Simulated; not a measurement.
# CsH, HSE06: a self-consistent calculation at fixed positions

Program: an electronic-structure code (development build), plane waves with its own PAW datasets. The cell is a known structure type with other elements put in, at an estimated volume. It was generated, and needn't be a real material.

## Input

Lengths are in Å, energies in eV and positions fractional. Keys for the starting density, mixing and convergence are left out.

```yaml
crystal:
  lattice:
    - [0.0, 3.006649, 3.006649]
    - [3.006649, 0.0, 3.006649]
    - [3.006649, 3.006649, 0.0]
  atoms:
    - { symbol: Cs, position: [0.0, 0.0, 0.0] }
    - { symbol: H, position: [0.5, 0.5, 0.5] }
kpoints:
  mp_grid: { grid: [3, 3, 3], shift: [0, 0, 0] }
magnetization:
  spin_polarized: false
scf:
  occupations: { method: fermi_dirac }
hamiltonian:
  pseudopotentials: { kind: paw }
  xc: hse06
basis:
  ecutwfc: 420
```

## Result

The hybrid ran on the mesh above. Its free energy and density were then corrected to a 5×5×5 mesh, by adding the change that a PBE run showed between the two meshes.

- Free energy: -5691.8834 eV per cell, -2845.9417 eV per atom (its zero depends on the PAW datasets)
- Valence electrons: 10
- k-points at the start of the run: 4
- Spin: not polarised

Electrons near each atom are the smooth valence density's integral over a sphere (radii in Å: Cs 1.40, H 0.66). The spheres may overlap, only waves up to 11 Å⁻¹ are summed, and the values aren't ionic charges.

| Atom | Electrons |
|---|---|
| Cs 1 | 6.71 |
| H 2 | 0.62 |

Long-wave Fourier components of the smooth valence density, as its integral over the cell times exp(-iG·r), in electrons:

| h k l | d, Å | Re | Im |
|---|---|---|---|
| 0 0 1 | 3.472 | 2.90 | 0.00 |
| 0 1 0 | 3.472 | 2.90 | 0.00 |
| 1 0 0 | 3.472 | 2.90 | 0.00 |
| 1 1 1 | 3.472 | 2.90 | 0.00 |
| 0 1 1 | 3.007 | 3.93 | 0.00 |
| 1 0 1 | 3.007 | 3.93 | 0.00 |
| 1 1 0 | 3.007 | 3.93 | 0.00 |
| 1 2 1 | 2.126 | 1.42 | 0.00 |
| 2 1 1 | 2.126 | 1.42 | 0.00 |
| 0 1 -1 | 2.126 | 1.42 | 0.00 |
| 1 0 -1 | 2.126 | 1.42 | 0.00 |
| 1 1 2 | 2.126 | 1.42 | 0.00 |
| 1 -1 0 | 2.126 | 1.42 | 0.00 |
| 0 1 2 | 1.813 | -0.17 | 0.00 |

This state isn't known to be the ground state.
